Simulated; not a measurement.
# Pd24Sc8, r2SCAN: a self-consistent calculation at fixed positions

Program: an electronic-structure code (development build), plane waves with its own PAW datasets. The cell is a crystal's, with a point defect. It was generated, and needn't be a real material.

## Input

Lengths are in Å, energies in eV and positions fractional. Keys for the starting density, mixing and convergence are left out.

```yaml
crystal:
  lattice:
    - [8.012199, -0.083429, -0.013833]
    - [-0.090346, 8.130418, 3.923956]
    - [-0.013833, -0.082355, 8.012622]
  atoms:
    - { symbol: Pd, position: [0.004908, 0.274514, 0.088605] }
    - { symbol: Pd, position: [0.995175, 0.255437, 0.621911] }
    - { symbol: Pd, position: [0.010185, 0.762031, 0.324117] }
    - { symbol: Pd, position: [0.996462, 0.750483, 0.845887] }
    - { symbol: Pd, position: [0.505309, 0.243149, 0.128163] }
    - { symbol: Pd, position: [0.508953, 0.258689, 0.630737] }
    - { symbol: Sc, position: [0.497411, 0.760235, 0.364948] }
    - { symbol: Pd, position: [0.474539, 0.755208, 0.87523] }
    - { symbol: Pd, position: [0.247371, 0.038615, 0.233002] }
    - { symbol: Pd, position: [0.24882, 0.012503, 0.756698] }
    - { symbol: Pd, position: [0.286135, 0.50199, 0.994641] }
    - { symbol: Pd, position: [0.247825, 0.499247, 0.491095] }
    - { symbol: Pd, position: [0.733891, 0.004476, 0.266894] }
    - { symbol: Pd, position: [0.747002, 0.008875, 0.728421] }
    - { symbol: Pd, position: [0.742842, 0.488716, 0.00563] }
    - { symbol: Pd, position: [0.74486, 0.505081, 0.485242] }
    - { symbol: Pd, position: [0.264151, 0.240556, 0.36856] }
    - { symbol: Pd, position: [0.250802, 0.238215, 0.854298] }
    - { symbol: Pd, position: [0.255197, 0.736779, 0.134168] }
    - { symbol: Pd, position: [0.233624, 0.765244, 0.604029] }
    - { symbol: Pd, position: [0.75277, 0.247609, 0.382501] }
    - { symbol: Pd, position: [0.740656, 0.250447, 0.867594] }
    - { symbol: Pd, position: [0.770725, 0.75146, 0.131797] }
    - { symbol: Pd, position: [0.759034, 0.752809, 0.617248] }
    - { symbol: Sc, position: [0.996906, 0.99035, 0.005027] }
    - { symbol: Sc, position: [0.003677, 0.009039, 0.483944] }
    - { symbol: Sc, position: [0.007676, 0.504819, 0.239968] }
    - { symbol: Pd, position: [0.015888, 0.501016, 0.742292] }
    - { symbol: Sc, position: [0.504841, 0.006309, 0.996178] }
    - { symbol: Sc, position: [0.484869, 0.997748, 0.506018] }
    - { symbol: Sc, position: [0.525031, 0.520487, 0.241087] }
    - { symbol: Sc, position: [0.512936, 0.503793, 0.748278] }
kpoints:
  mp_grid: { grid: [3, 3, 3], shift: [0.5, 0.0, 0.5] }
magnetization:
  spin_polarized: false
scf:
  occupations: { method: fermi_dirac, width: 0.0311 }
  lower_state_search: "off"
hamiltonian:
  pseudopotentials: { kind: paw }
  xc: r2scan
basis:
  ecutwfc: 500
```

## Result

- Free energy: -184803.6297 eV per cell, -5775.1134 eV per atom (its zero depends on the PAW datasets)
- Energy extrapolated to zero smearing: -184803.6061 eV per cell
- Valence electrons: 520
- k-points at the start of the run: 14
- Spin: not polarised

Electrons near each atom are the smooth valence density's integral over a sphere (radii in Å: Pd 1.40, Sc 1.40). The spheres may overlap, only waves up to 11 Å⁻¹ are summed, and the values aren't ionic charges.

| Atom | Electrons |
|---|---|
| Pd 1 | 17.32 |
| Pd 2 | 17.35 |
| Pd 3 | 17.48 |
| Pd 4 | 17.32 |
| Pd 5 | 17.44 |
| Pd 6 | 17.42 |
| Sc 7 | 9.68 |
| Pd 8 | 17.39 |
| Pd 9 | 17.49 |
| Pd 10 | 17.44 |
| Pd 11 | 17.36 |
| Pd 12 | 17.35 |
| Pd 13 | 17.41 |
| Pd 14 | 17.36 |
| Pd 15 | 17.35 |
| Pd 16 | 17.40 |
| Pd 17 | 17.41 |
| Pd 18 | 17.44 |
| Pd 19 | 17.46 |
| Pd 20 | 17.35 |
| Pd 21 | 17.40 |
| Pd 22 | 17.38 |
| Pd 23 | 17.47 |
| Pd 24 | 17.33 |
| Sc 25 | 9.62 |
| Sc 26 | 9.57 |
| Sc 27 | 9.57 |
| Pd 28 | 17.26 |
| Sc 29 | 9.62 |
| Sc 30 | 9.65 |
| Sc 31 | 9.68 |
| Sc 32 | 9.59 |

Long-wave Fourier components of the smooth valence density, as its integral over the cell times exp(-iG·r), in electrons:

| h k l | d, Å | Re | Im |
|---|---|---|---|
| 0 1 0 | 8.169 | -5.10 | -12.4 |
| 1 0 0 | 8.011 | 9.64 | -2.22 |
| 0 0 1 | 7.252 | 3.02 | 8.62 |
| 0 1 1 | 7.136 | -1.42 | -0.79 |
| 1 -1 0 | 5.780 | -7.92 | -15.0 |
| 1 1 0 | 5.661 | -4.67 | 9.94 |
| 1 0 1 | 5.392 | -4.71 | -1.56 |
| 1 -1 -1 | 5.362 | 8.33 | 10.0 |
| 1 0 -1 | 5.361 | -8.22 | -8.77 |
| 1 1 1 | 5.296 | 7.85 | -10.2 |
| 0 1 -1 | 4.547 | -8.15 | 6.87 |
| 0 2 1 | 4.462 | -12.8 | -0.37 |
| 0 2 0 | 4.085 | -38.7 | -6.92 |
| 0 1 2 | 4.006 | -34.2 | -5.60 |

This state isn't known to be the ground state.
